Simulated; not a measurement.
# NaScTe2, r2SCAN: a self-consistent calculation at fixed positions

Program: an electronic-structure code (development build), plane waves with its own PAW datasets. The cell is strained, with displaced atoms. It was generated, and needn't be a real material.

## Input

Lengths are in Å, energies in eV and positions fractional. Keys for the starting density, mixing and convergence are left out.

```yaml
crystal:
  lattice:
    - [4.1324, 0.009381, -0.001203]
    - [-2.058076, 3.566047, 0.008893]
    - [-2.065633, 1.202589, 7.435805]
  atoms:
    - { symbol: Na, position: [0.049274, 0.885868, 0.973731] }
    - { symbol: Sc, position: [0.540501, 0.551637, 0.476586] }
    - { symbol: Te, position: [0.260141, 0.68513, 0.728362] }
    - { symbol: Te, position: [0.699335, 0.275128, 0.284974] }
kpoints:
  mp_grid: { grid: [5, 5, 3], shift: [0.5, 0.5, 0.0] }
magnetization:
  spin_polarized: false
scf:
  occupations: { method: fermi_dirac }
  lower_state_search: "off"
hamiltonian:
  pseudopotentials: { kind: paw }
  xc: r2scan
basis:
  ecutwfc: 500
```

## Result

- Free energy: -17623.3828 eV per cell, -4405.8457 eV per atom (its zero depends on the PAW datasets)
- Energy extrapolated to zero smearing: -17623.3821 eV per cell
- Valence electrons: 52
- k-points at the start of the run: 38
- Spin: not polarised

Electrons near each atom are the smooth valence density's integral over a sphere (radii in Å: Na 1.40, Sc 1.40, Te 1.40). The spheres may overlap, only waves up to 11 Å⁻¹ are summed, and the values aren't ionic charges.

| Atom | Electrons |
|---|---|
| Na 1 | 8.31 |
| Sc 2 | 9.58 |
| Te 3 | 14.27 |
| Te 4 | 14.39 |

Long-wave Fourier components of the smooth valence density, as its integral over the cell times exp(-iG·r), in electrons:

| h k l | d, Å | Re | Im |
|---|---|---|---|
| 0 0 1 | 7.432 | -6.54 | 0.22 |
| 0 0 2 | 3.716 | -7.09 | 6.21 |
| 1 0 0 | 3.539 | -4.24 | -0.86 |
| 1 -1 -1 | 3.526 | 8.61 | -5.42 |
| 0 1 0 | 3.523 | -7.37 | 6.15 |
| 1 0 -1 | 3.410 | -6.74 | -9.24 |
| 0 1 1 | 3.405 | -7.50 | 2.62 |
| 1 -1 0 | 3.397 | -8.17 | -5.55 |
| 1 0 1 | 3.017 | 31.8 | -0.02 |
| 1 -1 -2 | 3.010 | 20.1 | -6.76 |
| 0 1 -1 | 3.000 | 29.8 | 3.75 |
| 0 1 2 | 2.794 | 7.85 | 6.24 |
| 1 0 -2 | 2.791 | 9.12 | 1.17 |
| 1 -1 1 | 2.783 | -6.68 | -5.95 |

This state isn't known to be the ground state.
